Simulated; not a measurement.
# P2Ir2Ba, PBE: a self-consistent calculation at fixed positions

Program: an electronic-structure code (development build), plane waves with its own PAW datasets. The cell is strained, with displaced atoms. It was generated, and needn't be a real material.

## Input

Lengths are in Å, energies in eV and positions fractional. Keys for the starting density, mixing and convergence are left out.

```yaml
crystal:
  lattice:
    - [-0.017769, 4.052103, -0.012554]
    - [4.032742, -0.017769, -0.004377]
    - [2.014459, 2.037165, -6.320745]
  atoms:
    - { symbol: P, position: [0.353563, 0.266402, 0.342067] }
    - { symbol: P, position: [0.655987, 0.696582, 0.718099] }
    - { symbol: Ir, position: [0.74458, 0.269838, 0.473908] }
    - { symbol: Ir, position: [0.199583, 0.681245, 0.465554] }
    - { symbol: Ba, position: [0.032707, 0.956005, 0.980929] }
kpoints:
  mp_grid: { grid: [5, 5, 3], shift: [0.0, 0.0, 0.0] }
magnetization:
  spin_polarized: false
scf:
  occupations: { method: fermi_dirac }
  lower_state_search: "off"
hamiltonian:
  pseudopotentials: { kind: paw }
  xc: pbe
basis:
  ecutwfc: 420
```

## Result

- Free energy: -31333.0547 eV per cell, -6266.6109 eV per atom (its zero depends on the PAW datasets)
- Energy extrapolated to zero smearing: -31332.9933 eV per cell
- Valence electrons: 54
- k-points at the start of the run: 38
- Spin: not polarised

Electrons near each atom are the smooth valence density's integral over a sphere (radii in Å: P 1.39, Ir 1.40, Ba 1.40). The spheres may overlap, only waves up to 11 Å⁻¹ are summed, and the values aren't ionic charges.

| Atom | Electrons |
|---|---|
| P 1 | 6.10 |
| P 2 | 4.71 |
| Ir 3 | 16.53 |
| Ir 4 | 16.49 |
| Ba 5 | 7.40 |

Long-wave Fourier components of the smooth valence density, as its integral over the cell times exp(-iG·r), in electrons:

| h k l | d, Å | Re | Im |
|---|---|---|---|
| 0 0 1 | 6.312 | -24.8 | -4.17 |
| 1 0 1 | 3.865 | -1.65 | -1.28 |
| 1 0 0 | 3.851 | 5.05 | -0.35 |
| 0 1 1 | 3.844 | 7.04 | 4.72 |
| 0 1 0 | 3.839 | -3.01 | 0.22 |
| 0 0 2 | 3.156 | 20.1 | 9.73 |
| 1 0 2 | 2.928 | 9.34 | 0.78 |
| 0 1 2 | 2.915 | -0.01 | -2.39 |
| 1 0 -1 | 2.910 | 3.92 | -0.45 |
| 0 1 -1 | 2.908 | 11.1 | 1.38 |
| 1 -1 0 | 2.871 | -13.2 | -2.31 |
| 1 1 1 | 2.846 | -8.78 | -8.31 |
| 1 -1 1 | 2.616 | 17.4 | 3.28 |
| 1 -1 -1 | 2.611 | 18.8 | -4.25 |

This state isn't known to be the ground state.
